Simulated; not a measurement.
# C2AuRb2, revPBE: a self-consistent calculation at fixed positions

Program: an electronic-structure code (development build), plane waves with its own PAW datasets. The cell is a known structure type with other elements put in, at an estimated volume, with no exact symmetry. It was generated, and needn't be a real material.

## Input

Lengths are in Å, energies in eV and positions fractional. Keys for the starting density, mixing and convergence are left out.

```yaml
crystal:
  lattice:
    - [5.79317113, 0.20262083, 0.13306708]
    - [-2.72111085, 4.60521579, -0.05582842]
    - [0.12949092, 0.01202917, 5.20185695]
  atoms:
    - { symbol: C, position: [0.988255, 0.986156, 0.362886] }
    - { symbol: C, position: [0.001434, 0.989342, 0.60731] }
    - { symbol: Au, position: [0.977235, 0.982269, 0.978737] }
    - { symbol: Rb, position: [0.334658, 0.682328, 0.288184] }
    - { symbol: Rb, position: [0.697706, 0.335346, 0.724506] }
kpoints:
  mp_grid: { grid: [4, 4, 4], shift: [0.5, 0.5, 0.0] }
magnetization:
  spin_polarized: false
scf:
  occupations: { method: fermi_dirac }
  lower_state_search: "off"
hamiltonian:
  pseudopotentials: { kind: paw }
  xc: revpbe
basis:
  ecutwfc: 420
```

## Result

- Free energy: -20206.6197 eV per cell, -4041.3239 eV per atom (its zero depends on the PAW datasets)
- Energy extrapolated to zero smearing: -20206.5775 eV per cell
- Valence electrons: 45
- k-points at the start of the run: 32
- Spin: not polarised

Electrons near each atom are the smooth valence density's integral over a sphere (radii in Å: C 1.06, Au 1.40, Rb 1.40). The spheres may overlap, only waves up to 11 Å⁻¹ are summed, and the values aren't ionic charges.

| Atom | Electrons |
|---|---|
| C 1 | 4.27 |
| C 2 | 4.34 |
| Au 3 | 18.21 |
| Rb 4 | 7.47 |
| Rb 5 | 7.48 |

Long-wave Fourier components of the smooth valence density, as its integral over the cell times exp(-iG·r), in electrons:

| h k l | d, Å | Re | Im |
|---|---|---|---|
| 0 0 1 | 5.197 | 8.46 | 1.79 |
| 1 0 0 | 5.087 | 17.2 | 3.06 |
| 1 -1 0 | 4.770 | 14.5 | 0.57 |
| 0 1 0 | 4.697 | 16.2 | 2.57 |
| 1 0 1 | 3.716 | 0.82 | 4.45 |
| 1 -1 1 | 3.583 | 18.4 | 1.24 |
| 1 0 -1 | 3.560 | 19.0 | -0.20 |
| 0 1 1 | 3.489 | 18.4 | 1.64 |
| 0 1 -1 | 3.482 | 1.45 | -0.10 |
| 1 -1 -1 | 3.449 | 2.59 | -0.72 |
| 2 -1 0 | 2.888 | 23.0 | 0.76 |
| 1 1 0 | 2.840 | 22.6 | 2.04 |
| 1 -2 0 | 2.674 | 21.2 | -1.24 |
| 0 0 2 | 2.599 | 3.73 | 3.22 |

This state isn't known to be the ground state.
